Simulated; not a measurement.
# Sm4Ni8, r2SCAN: a self-consistent calculation at fixed positions

Program: an electronic-structure code (development build), plane waves with its own PAW datasets. The cell is a slab in vacuum. It was generated, and needn't be a real material.

## Input

Lengths are in Å, energies in eV and positions fractional. Keys for the starting density, mixing and convergence are left out.

```yaml
crystal:
  lattice:
    - [5.349457, 0.0, 0.0]
    - [2.660805, -4.318145, 0.0]
    - [0.0, 0.0, 18.049861]
  atoms:
    - { symbol: Sm, position: [0.167669, 0.208198, 0.141218] }
    - { symbol: Sm, position: [0.517461, 0.541564, 0.383467] }
    - { symbol: Sm, position: [0.475501, 0.552889, 0.201666] }
    - { symbol: Sm, position: [0.866347, 0.856043, 0.413241] }
    - { symbol: Ni, position: [0.72478, 0.666147, 0.044267] }
    - { symbol: Ni, position: [0.040535, 0.984148, 0.280946] }
    - { symbol: Ni, position: [0.250113, 0.686189, 0.041269] }
    - { symbol: Ni, position: [0.432547, 0.105769, 0.281648] }
    - { symbol: Ni, position: [0.683673, 0.174544, 0.038895] }
    - { symbol: Ni, position: [0.000706, 0.563204, 0.287223] }
    - { symbol: Ni, position: [0.845006, 0.855301, 0.168435] }
    - { symbol: Ni, position: [0.160986, 0.231449, 0.393709] }
kpoints:
  mp_grid: { grid: [4, 4, 1], shift: [0.0, 0.0, 0.0] }
magnetization:
  spin_polarized: false
scf:
  occupations: { method: cold, width: 0.0623 }
hamiltonian:
  pseudopotentials: { kind: paw }
  xc: r2scan
basis:
  ecutwfc: 500
```

## Result

- Free energy: -79770.5767 eV per cell, -6647.5481 eV per atom (its zero depends on the PAW datasets)
- Energy extrapolated to zero smearing: -79770.5891 eV per cell
- Valence electrons: 208
- k-points at the start of the run: 10
- Spin: not polarised

Electrons near each atom are the smooth valence density's integral over a sphere (radii in Å: Sm 1.40, Ni 1.38). The spheres may overlap, only waves up to 11 Å⁻¹ are summed, and the values aren't ionic charges.

| Atom | Electrons |
|---|---|
| Sm 1 | 13.81 |
| Sm 2 | 13.88 |
| Sm 3 | 13.88 |
| Sm 4 | 13.97 |
| Ni 5 | 17.36 |
| Ni 6 | 17.83 |
| Ni 7 | 17.32 |
| Ni 8 | 17.76 |
| Ni 9 | 17.33 |
| Ni 10 | 17.93 |
| Ni 11 | 17.57 |
| Ni 12 | 17.65 |

Long-wave Fourier components of the smooth valence density, as its integral over the cell times exp(-iG·r), in electrons:

| h k l | d, Å | Re | Im |
|---|---|---|---|
| 0 0 1 | 18.050 | 24.9 | -138 |
| 0 0 2 | 9.025 | -14.2 | 2.20 |
| 0 0 3 | 6.017 | 41.5 | -31.5 |
| 1 0 0 | 4.554 | 15.5 | 1.16 |
| 1 1 0 | 4.541 | -7.18 | 18.0 |
| 0 0 4 | 4.513 | 8.85 | -27.0 |
| 1 0 1 | 4.416 | -20.2 | 0.81 |
| 1 0 -1 | 4.416 | -4.74 | 34.0 |
| 1 1 1 | 4.404 | 25.3 | 21.3 |
| 1 1 -1 | 4.404 | 3.59 | -2.90 |
| 0 1 0 | 4.318 | 6.19 | 13.2 |
| 0 1 1 | 4.200 | 0.26 | 7.17 |
| 0 1 -1 | 4.200 | -9.31 | 25.3 |
| 1 0 2 | 4.066 | 1.06 | 27.4 |

This state isn't known to be the ground state.
